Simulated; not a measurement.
# Rb2N6V2, r2SCAN: a self-consistent calculation at fixed positions

Program: an electronic-structure code (development build), plane waves with its own PAW datasets. The cell is a known structure type with other elements put in, at an estimated volume. It was generated, and needn't be a real material.

## Input

Lengths are in Å, energies in eV and positions fractional. Keys for the starting density, mixing and convergence are left out.

```yaml
crystal:
  lattice:
    - [3.052886, 5.287753, 0.0]
    - [-3.052886, 5.287753, 0.0]
    - [0.0, 0.0, 5.09115]
  atoms:
    - { symbol: Rb, position: [0.3333, 0.3334, 0.25] }
    - { symbol: Rb, position: [0.6666, 0.6667, 0.75] }
    - { symbol: "N", position: [0.169, 0.662, 0.75] }
    - { symbol: "N", position: [0.338, 0.831, 0.25] }
    - { symbol: "N", position: [0.169, 0.169, 0.75] }
    - { symbol: "N", position: [0.831, 0.338, 0.25] }
    - { symbol: "N", position: [0.662, 0.169, 0.75] }
    - { symbol: "N", position: [0.831, 0.831, 0.25] }
    - { symbol: V, position: [0.0, 0.0, 0.0] }
    - { symbol: V, position: [0.0, 0.0, 0.5] }
kpoints:
  mp_grid: { grid: [4, 4, 4], shift: [0.0, 0.0, 0.5] }
magnetization:
  spin_polarized: false
scf:
  occupations: { method: fermi_dirac, width: 0.0319 }
  lower_state_search: "off"
hamiltonian:
  pseudopotentials: { kind: paw }
  xc: r2scan
basis:
  ecutwfc: 500
```

## Result

- Free energy: -14688.7261 eV per cell, -1468.8726 eV per atom (its zero depends on the PAW datasets)
- Energy extrapolated to zero smearing: -14688.7109 eV per cell
- Valence electrons: 74
- k-points at the start of the run: 14
- Spin: not polarised

Electrons near each atom are the smooth valence density's integral over a sphere (radii in Å: Rb 1.40, N 1.02, V 1.40). The spheres may overlap, only waves up to 11 Å⁻¹ are summed, and the values aren't ionic charges.

| Atom | Electrons |
|---|---|
| Rb 1 | 7.50 |
| Rb 2 | 7.50 |
| N 3 | 4.40 |
| N 4 | 4.40 |
| N 5 | 4.40 |
| N 6 | 4.40 |
| N 7 | 4.40 |
| N 8 | 4.40 |
| V 9 | 12.29 |
| V 10 | 12.29 |

Long-wave Fourier components of the smooth valence density, as its integral over the cell times exp(-iG·r), in electrons:

| h k l | d, Å | Re | Im |
|---|---|---|---|
| 0 1 0 | 5.288 | 18.9 | 0.00 |
| 1 0 0 | 5.288 | 18.9 | 0.00 |
| 1 1 0 | 5.288 | 18.9 | 0.00 |
| 0 1 1 | 3.667 | -2.15 | 0.00 |
| 0 1 -1 | 3.667 | 2.15 | 0.00 |
| 1 0 1 | 3.667 | -2.15 | 0.00 |
| 1 0 -1 | 3.667 | 2.15 | 0.00 |
| 1 1 1 | 3.667 | 2.16 | 0.00 |
| 1 1 -1 | 3.667 | -2.16 | 0.00 |
| 1 -1 0 | 3.053 | 18.5 | 0.01 |
| 1 2 0 | 3.053 | 18.5 | 0.00 |
| 2 1 0 | 3.053 | 18.5 | 0.00 |
| 0 2 0 | 2.644 | 2.66 | 0.00 |
| 2 0 0 | 2.644 | 2.66 | 0.00 |

This state isn't known to be the ground state.
